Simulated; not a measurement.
# LaBAl2Cu2, a composed functional: a self-consistent calculation at fixed positions

Program: an electronic-structure code (development build), plane waves with its own PAW datasets. The cell is a known structure type with other elements put in, at an estimated volume. It was generated, and needn't be a real material.

## Input

Lengths are in Å, energies in eV and positions fractional. Keys for the starting density, mixing and convergence are left out.

```yaml
crystal:
  lattice:
    - [4.24553, 0.0, 0.0]
    - [0.0, 4.24553, 0.0]
    - [0.0, 0.0, 5.7084]
  atoms:
    - { symbol: La, position: [0.0, 0.0, 0.5] }
    - { symbol: B, position: [0.0, 0.0, 0.0] }
    - { symbol: Al, position: [0.5, 0.5, 0.2537] }
    - { symbol: Al, position: [0.5, 0.5, 0.7463] }
    - { symbol: Cu, position: [0.0, 0.5, 0.0], spin: 1.0 }
    - { symbol: Cu, position: [0.5, 0.0, 0.0], spin: 1.0 }
kpoints:
  mp_grid: { grid: [3, 3, 2], shift: [0, 0, 0] }
magnetization:
  spin_polarized: true
scf:
  occupations: { method: fermi_dirac }
hamiltonian:
  pseudopotentials: { kind: paw }
  xc:
    exchange: pbe
    correlation: pbe
    exx: { coeff: 0.297, omega: 0.284 }
basis:
  ecutwfc: 420
```

## Result

The hybrid ran on the mesh above. Its free energy and density were then corrected to a 4×4×3 mesh, by adding the change that a PBE run showed between the two meshes.

- Free energy: -20735.9118 eV per cell, -3455.9853 eV per atom (its zero depends on the PAW datasets)
- Valence electrons: 58
- k-points at the start of the run: 6
- Spin: collinear, with every site's spin moment under 0.01 μB

Electrons near each atom are the smooth valence density's integral over a sphere (radii in Å: La 1.40, B 1.15, Al 1.40, Cu 1.40). The spheres may overlap, only waves up to 11 Å⁻¹ are summed, and the values aren't ionic charges.

| Atom | Electrons |
|---|---|
| La 1 | 8.21 |
| B 2 | 2.62 |
| Al 3 | 2.10 |
| Al 4 | 2.10 |
| Cu 5 | 18.91 |
| Cu 6 | 18.91 |

Long-wave Fourier components of the smooth valence density, as its integral over the cell times exp(-iG·r), in electrons:

| h k l | d, Å | Re | Im |
|---|---|---|---|
| 0 0 1 | 5.708 | 29.3 | 0.00 |
| 0 1 0 | 4.245 | 5.75 | 0.00 |
| 1 0 0 | 4.245 | 5.75 | 0.00 |
| 0 1 1 | 3.407 | -3.17 | 0.00 |
| 0 1 -1 | 3.407 | -3.17 | 0.00 |
| 1 0 1 | 3.407 | -3.17 | 0.00 |
| 1 0 -1 | 3.407 | -3.17 | 0.00 |
| 1 1 0 | 3.002 | -23.1 | 0.00 |
| 1 -1 0 | 3.002 | -23.1 | 0.00 |
| 0 0 2 | 2.854 | 32.5 | 0.00 |
| 1 1 1 | 2.657 | -29.5 | 0.00 |
| 1 1 -1 | 2.657 | -29.5 | 0.00 |
| 1 -1 1 | 2.657 | -29.5 | 0.00 |
| 1 -1 -1 | 2.657 | -29.5 | 0.00 |

This state isn't known to be the ground state.
